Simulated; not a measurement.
# Na4O8Pb2, PBE: a self-consistent calculation at fixed positions

Program: an electronic-structure code (development build), plane waves with its own PAW datasets. The cell is a known structure type with other elements put in, at an estimated volume. It was generated, and needn't be a real material.

## Input

Lengths are in Å, energies in eV and positions fractional. Keys for the starting density, mixing and convergence are left out.

```yaml
crystal:
  lattice:
    - [3.091815, 4.879287, 0.0]
    - [3.091815, -4.879287, 0.0]
    - [0.0, 0.0, -7.537024]
  atoms:
    - { symbol: Na, position: [0.1882, 0.8118, 0.75] }
    - { symbol: Na, position: [0.8118, 0.1882, 0.25] }
    - { symbol: O, position: [0.72758, 0.81244, 0.75] }
    - { symbol: O, position: [0.27242, 0.18756, 0.25] }
    - { symbol: O, position: [0.81244, 0.72758, 0.25] }
    - { symbol: O, position: [0.18756, 0.27242, 0.75] }
    - { symbol: O, position: [0.24929, 0.75071, 0.43598] }
    - { symbol: O, position: [0.75071, 0.24929, 0.93598] }
    - { symbol: O, position: [0.75071, 0.24929, 0.56402] }
    - { symbol: O, position: [0.24929, 0.75071, 0.06402] }
    - { symbol: Na, position: [0.5, 0.5, 0.0] }
    - { symbol: Na, position: [0.5, 0.5, 0.5] }
    - { symbol: Pb, position: [0.85361, 0.14639, 0.75] }
    - { symbol: Pb, position: [0.14639, 0.85361, 0.25] }
kpoints:
  mp_grid: { grid: [4, 4, 3], shift: [0.5, 0.5, 0.5] }
magnetization:
  spin_polarized: false
scf:
  occupations: { method: fermi_dirac }
  lower_state_search: "off"
hamiltonian:
  pseudopotentials: { kind: paw }
  xc: pbe
basis:
  ecutwfc: 420
```

## Result

- Free energy: -34273.1100 eV per cell, -2448.0793 eV per atom (its zero depends on the PAW datasets)
- Energy extrapolated to zero smearing: -34272.8503 eV per cell
- Valence electrons: 112
- k-points at the start of the run: 12
- Spin: not polarised

Electrons near each atom are the smooth valence density's integral over a sphere (radii in Å: Na 1.40, O 0.95, Pb 1.40). The spheres may overlap, only waves up to 11 Å⁻¹ are summed, and the values aren't ionic charges.

| Atom | Electrons |
|---|---|
| Na 1 | 8.21 |
| Na 2 | 8.21 |
| O 3 | 5.75 |
| O 4 | 5.75 |
| O 5 | 5.75 |
| O 6 | 5.75 |
| O 7 | 5.77 |
| O 8 | 5.77 |
| O 9 | 5.77 |
| O 10 | 5.77 |
| Na 11 | 8.24 |
| Na 12 | 8.24 |
| Pb 13 | 14.65 |
| Pb 14 | 14.65 |

Long-wave Fourier components of the smooth valence density, as its integral over the cell times exp(-iG·r), in electrons:

| h k l | d, Å | Re | Im |
|---|---|---|---|
| 0 1 0 | 5.223 | 5.98 | 0.00 |
| 1 0 0 | 5.223 | 5.98 | 0.00 |
| 1 -1 0 | 4.879 | -4.07 | 0.00 |
| 0 1 1 | 4.293 | 10.7 | 0.00 |
| 0 1 -1 | 4.293 | -10.7 | 0.00 |
| 1 0 1 | 4.293 | -10.7 | 0.00 |
| 1 0 -1 | 4.293 | 10.7 | 0.00 |
| 1 -1 1 | 4.096 | -18.6 | 0.00 |
| 1 -1 -1 | 4.096 | 18.6 | 0.00 |
| 0 0 2 | 3.768 | -23.9 | 0.00 |
| 1 1 0 | 3.092 | 42.6 | 0.00 |
| 0 1 2 | 3.056 | -29.8 | 0.00 |
| 0 1 -2 | 3.056 | -29.8 | 0.00 |
| 1 0 2 | 3.056 | -29.8 | 0.00 |

This state isn't known to be the ground state.
